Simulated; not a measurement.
# Ge4Ir4Pr4, PBE: a self-consistent calculation at fixed positions

Program: an electronic-structure code (development build), plane waves with its own PAW datasets. The cell is a known structure type with other elements put in, at an estimated volume. It was generated, and needn't be a real material.

## Input

Lengths are in Å, energies in eV and positions fractional. Keys for the starting density, mixing and convergence are left out.

```yaml
crystal:
  lattice:
    - [7.055564, 0.0, 0.0]
    - [0.0, 4.380566, 0.0]
    - [0.0, 0.0, 7.634752]
  atoms:
    - { symbol: Ge, position: [0.8368, 0.25, 0.5688] }
    - { symbol: Ge, position: [0.6632, 0.75, 0.0688] }
    - { symbol: Ge, position: [0.3368, 0.25, 0.9312] }
    - { symbol: Ge, position: [0.1632, 0.75, 0.4312] }
    - { symbol: Ir, position: [0.219, 0.25, 0.6166] }
    - { symbol: Ir, position: [0.281, 0.75, 0.1166] }
    - { symbol: Ir, position: [0.719, 0.25, 0.8834] }
    - { symbol: Ir, position: [0.781, 0.75, 0.3834] }
    - { symbol: Pr, position: [0.0, 0.25, 0.1913] }
    - { symbol: Pr, position: [0.5, 0.75, 0.6913] }
    - { symbol: Pr, position: [0.5, 0.25, 0.3087] }
    - { symbol: Pr, position: [0.0, 0.75, 0.8087] }
kpoints:
  mp_grid: { grid: [3, 4, 3], shift: [0.5, 0.0, 0.5] }
magnetization:
  spin_polarized: false
scf:
  occupations: { method: fermi_dirac, width: 0.0263 }
  lower_state_search: "off"
hamiltonian:
  pseudopotentials: { kind: paw }
  xc: pbe
basis:
  ecutwfc: 420
```

## Result

- Free energy: -92667.3013 eV per cell, -7722.2751 eV per atom (its zero depends on the PAW datasets)
- Energy extrapolated to zero smearing: -92667.2600 eV per cell
- Valence electrons: 176
- k-points at the start of the run: 12
- Spin: not polarised

Electrons near each atom are the smooth valence density's integral over a sphere (radii in Å: Ge 1.40, Ir 1.40, Pr 1.40). The spheres may overlap, only waves up to 11 Å⁻¹ are summed, and the values aren't ionic charges.

| Atom | Electrons |
|---|---|
| Ge 1 | 13.15 |
| Ge 2 | 13.15 |
| Ge 3 | 13.15 |
| Ge 4 | 13.15 |
| Ir 5 | 16.04 |
| Ir 6 | 16.04 |
| Ir 7 | 16.04 |
| Ir 8 | 16.04 |
| Pr 9 | 10.52 |
| Pr 10 | 10.52 |
| Pr 11 | 10.52 |
| Pr 12 | 10.52 |

Long-wave Fourier components of the smooth valence density, as its integral over the cell times exp(-iG·r), in electrons:

| h k l | d, Å | Re | Im |
|---|---|---|---|
| 1 0 1 | 5.182 | -17.2 | 0.00 |
| 1 0 -1 | 5.182 | -17.2 | 0.00 |
| 0 0 2 | 3.817 | 11.1 | 0.00 |
| 0 1 1 | 3.800 | 22.9 | 0.00 |
| 0 1 -1 | 3.800 | -22.9 | 0.00 |
| 2 0 0 | 3.528 | -34.6 | 0.00 |
| 1 0 2 | 3.357 | -16.5 | 0.00 |
| 1 0 -2 | 3.357 | 16.5 | 0.00 |
| 1 1 1 | 3.345 | 0.26 | 0.00 |
| 1 1 -1 | 3.345 | 0.26 | 0.00 |
| 1 -1 1 | 3.345 | -0.26 | 0.00 |
| 1 -1 -1 | 3.345 | -0.26 | 0.00 |
| 2 0 1 | 3.202 | -4.18 | 0.00 |
| 2 0 -1 | 3.202 | 4.18 | 0.00 |

This state isn't known to be the ground state.
